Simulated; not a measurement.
# Eu3Mg2, PBE: a self-consistent calculation at fixed positions

Program: an electronic-structure code (development build), plane waves with its own PAW datasets. The cell is a known structure type with other elements put in, then strained and with its atoms displaced. It was generated, and needn't be a real material.

## Input

Lengths are in Å, energies in eV and positions fractional. Keys for the starting density, mixing and convergence are left out.

```yaml
crystal:
  lattice:
    - [4.969879, 0.122354, 0.12852]
    - [-2.378978, 4.158625, 0.066957]
    - [0.211071, 0.248837, 8.122734]
  atoms:
    - { symbol: Eu, position: [0.006442, 0.007938, 0.000606] }
    - { symbol: Eu, position: [0.664048, 0.325329, 0.255306] }
    - { symbol: Eu, position: [0.336067, 0.666674, 0.757626] }
    - { symbol: Mg, position: [0.661107, 0.321719, 0.624446] }
    - { symbol: Mg, position: [0.330447, 0.66413, 0.374558] }
kpoints:
  mp_grid: { grid: [4, 4, 3], shift: [0.0, 0.5, 0.0] }
magnetization:
  spin_polarized: false
scf:
  occupations: { method: fermi_dirac }
  lower_state_search: "off"
hamiltonian:
  pseudopotentials: { kind: paw }
  xc: pbe
basis:
  ecutwfc: 420
```

## Result

- Free energy: -30123.9407 eV per cell, -6024.7881 eV per atom (its zero depends on the PAW datasets)
- Energy extrapolated to zero smearing: -30122.6240 eV per cell
- Valence electrons: 71
- k-points at the start of the run: 24
- Spin: not polarised

Electrons near each atom are the smooth valence density's integral over a sphere (radii in Å: Eu 1.40, Mg 1.40). The spheres may overlap, only waves up to 11 Å⁻¹ are summed, and the values aren't ionic charges.

| Atom | Electrons |
|---|---|
| Eu 1 | 14.76 |
| Eu 2 | 14.82 |
| Eu 3 | 14.82 |
| Mg 4 | 8.97 |
| Mg 5 | 8.97 |

Long-wave Fourier components of the smooth valence density, as its integral over the cell times exp(-iG·r), in electrons:

| h k l | d, Å | Re | Im |
|---|---|---|---|
| 0 0 1 | 8.104 | 2.32 | -0.11 |
| 1 0 0 | 4.365 | -8.67 | -0.73 |
| 0 1 0 | 4.210 | -7.10 | -1.26 |
| 1 -1 0 | 4.188 | -8.49 | 0.58 |
| 0 0 2 | 4.052 | -11.8 | 1.86 |
| 1 0 1 | 3.969 | 27.9 | -1.47 |
| 0 1 1 | 3.831 | 6.12 | 0.41 |
| 1 -1 1 | 3.739 | 6.75 | 1.15 |
| 1 0 -1 | 3.729 | 6.74 | -0.86 |
| 1 -1 -1 | 3.703 | 26.7 | 0.52 |
| 0 1 -1 | 3.648 | 26.0 | 0.57 |
| 1 0 2 | 3.087 | 32.4 | -0.90 |
| 0 1 2 | 3.011 | 6.24 | -1.69 |
| 1 -1 2 | 2.930 | 6.83 | -0.84 |

This state isn't known to be the ground state.
